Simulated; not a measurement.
# Co5Ti, PBE: a self-consistent calculation at fixed positions

Program: an electronic-structure code (development build), plane waves with its own PAW datasets. The cell is a known structure type with other elements put in, then strained and with its atoms displaced. It was generated, and needn't be a real material.

## Input

Lengths are in Å, energies in eV and positions fractional. Keys for the starting density, mixing and convergence are left out.

```yaml
crystal:
  lattice:
    - [4.704896, 0.038982, 0.073681]
    - [-2.318689, 4.024891, 0.036572]
    - [0.059309, 0.068234, 3.78488]
  atoms:
    - { symbol: Co, position: [0.324284, 0.665715, 0.006093] }
    - { symbol: Co, position: [0.674022, 0.334806, 0.996324] }
    - { symbol: Co, position: [0.496985, 0.998669, 0.496388] }
    - { symbol: Co, position: [0.505602, 0.495728, 0.501206] }
    - { symbol: Co, position: [0.998342, 0.498551, 0.502226] }
    - { symbol: Ti, position: [0.005613, 0.996766, 0.01226] }
kpoints:
  mp_grid: { grid: [5, 5, 5], shift: [0.0, 0.0, 0.5] }
magnetization:
  spin_polarized: false
scf:
  occupations: { method: fermi_dirac }
  lower_state_search: "off"
hamiltonian:
  pseudopotentials: { kind: paw }
  xc: pbe
basis:
  ecutwfc: 420
```

## Result

- Free energy: -28130.0177 eV per cell, -4688.3363 eV per atom (its zero depends on the PAW datasets)
- Energy extrapolated to zero smearing: -28129.8393 eV per cell
- Valence electrons: 97
- k-points at the start of the run: 63
- Spin: not polarised

Electrons near each atom are the smooth valence density's integral over a sphere (radii in Å: Co 1.39, Ti 1.40). The spheres may overlap, only waves up to 11 Å⁻¹ are summed, and the values aren't ionic charges.

| Atom | Electrons |
|---|---|
| Co 1 | 17.17 |
| Co 2 | 17.21 |
| Co 3 | 17.20 |
| Co 4 | 17.18 |
| Co 5 | 17.22 |
| Ti 6 | 10.70 |

Long-wave Fourier components of the smooth valence density, as its integral over the cell times exp(-iG·r), in electrons:

| h k l | d, Å | Re | Im |
|---|---|---|---|
| 1 0 0 | 4.093 | -18.4 | 0.00 |
| 0 1 0 | 4.042 | -19.9 | -0.19 |
| 1 -1 0 | 4.037 | -20.8 | -1.66 |
| 0 0 1 | 3.782 | -5.40 | -0.89 |
| 1 0 1 | 2.842 | 7.29 | -0.73 |
| 0 1 1 | 2.812 | 7.33 | -0.48 |
| 1 -1 1 | 2.772 | 6.44 | 0.20 |
| 1 -1 -1 | 2.748 | 5.19 | 0.64 |
| 1 0 -1 | 2.717 | 8.37 | -0.53 |
| 0 1 -1 | 2.713 | 5.79 | 1.43 |
| 1 1 0 | 2.354 | 16.5 | -0.60 |
| 2 -1 0 | 2.351 | 16.4 | 1.00 |
| 1 -2 0 | 2.322 | 16.3 | 0.61 |
| 2 0 0 | 2.047 | 22.5 | -0.58 |

This state isn't known to be the ground state.
